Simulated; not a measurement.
# Mg3C3Ni9, PBE: a self-consistent calculation at fixed positions

Program: an electronic-structure code (development build), plane waves with its own PAW datasets. The cell is a slab in vacuum. It was generated, and needn't be a real material.

## Input

Lengths are in Å, energies in eV and positions fractional. Keys for the starting density, mixing and convergence are left out.

```yaml
crystal:
  lattice:
    - [3.615491, 0.0, 0.0]
    - [-0.272208, -3.694422, 0.0]
    - [0.0, 0.0, 18.860222]
  atoms:
    - { symbol: Mg, position: [0.930175, 0.024906, 0.154862] }
    - { symbol: Mg, position: [0.863896, 0.079946, 0.365316] }
    - { symbol: Mg, position: [0.780241, 0.124882, 0.573951] }
    - { symbol: C, position: [0.473015, 0.515311, 0.058242] }
    - { symbol: C, position: [0.403022, 0.543069, 0.259068] }
    - { symbol: C, position: [0.324801, 0.552161, 0.463528] }
    - { symbol: Ni, position: [0.421463, 0.569457, 0.149539] }
    - { symbol: Ni, position: [0.383608, 0.55384, 0.368101] }
    - { symbol: Ni, position: [0.305648, 0.61883, 0.573438] }
    - { symbol: Ni, position: [0.44584, 0.995755, 0.05729] }
    - { symbol: Ni, position: [0.412386, 0.051486, 0.252684] }
    - { symbol: Ni, position: [0.304426, 0.088724, 0.469245] }
    - { symbol: Ni, position: [0.972318, 0.498696, 0.048442] }
    - { symbol: Ni, position: [0.909184, 0.559031, 0.256482] }
    - { symbol: Ni, position: [0.854609, 0.587271, 0.460455] }
kpoints:
  mp_grid: { grid: [5, 5, 1], shift: [0.0, 0.5, 0.0] }
magnetization:
  spin_polarized: false
scf:
  occupations: { method: fermi_dirac, width: 0.0195 }
  lower_state_search: "off"
hamiltonian:
  pseudopotentials: { kind: paw }
  xc: pbe
basis:
  ecutwfc: 420
```

## Result

- Free energy: -59078.8089 eV per cell, -3938.5873 eV per atom (its zero depends on the PAW datasets)
- Energy extrapolated to zero smearing: -59078.8033 eV per cell
- Valence electrons: 204
- k-points at the start of the run: 13
- Spin: not polarised

Electrons near each atom are the smooth valence density's integral over a sphere (radii in Å: Mg 1.40, C 1.06, Ni 1.38). The spheres may overlap, only waves up to 11 Å⁻¹ are summed, and the values aren't ionic charges.

| Atom | Electrons |
|---|---|
| Mg 1 | 9.46 |
| Mg 2 | 9.35 |
| Mg 3 | 9.11 |
| C 4 | 4.38 |
| C 5 | 4.24 |
| C 6 | 4.47 |
| Ni 7 | 18.46 |
| Ni 8 | 18.26 |
| Ni 9 | 17.55 |
| Ni 10 | 18.33 |
| Ni 11 | 18.39 |
| Ni 12 | 18.52 |
| Ni 13 | 18.30 |
| Ni 14 | 18.52 |
| Ni 15 | 18.64 |

Long-wave Fourier components of the smooth valence density, as its integral over the cell times exp(-iG·r), in electrons:

| h k l | d, Å | Re | Im |
|---|---|---|---|
| 0 0 1 | 18.860 | -29.8 | -92.1 |
| 0 0 2 | 9.430 | 31.3 | -25.1 |
| 0 0 3 | 6.287 | -14.6 | -14.4 |
| 0 0 4 | 4.715 | 14.9 | -24.5 |
| 0 0 5 | 3.772 | 5.03 | -34.2 |
| 0 1 0 | 3.694 | -26.2 | 13.6 |
| 0 1 1 | 3.626 | 11.3 | 8.88 |
| 0 1 -1 | 3.626 | 1.27 | -13.4 |
| 1 0 0 | 3.606 | -17.1 | -22.8 |
| 1 0 1 | 3.542 | -6.71 | 18.3 |
| 1 0 -1 | 3.542 | 4.78 | -2.09 |
| 0 1 2 | 3.440 | 2.09 | 0.58 |
| 0 1 -2 | 3.440 | -10.1 | 0.78 |
| 1 0 2 | 3.368 | -2.46 | -0.46 |

This state isn't known to be the ground state.
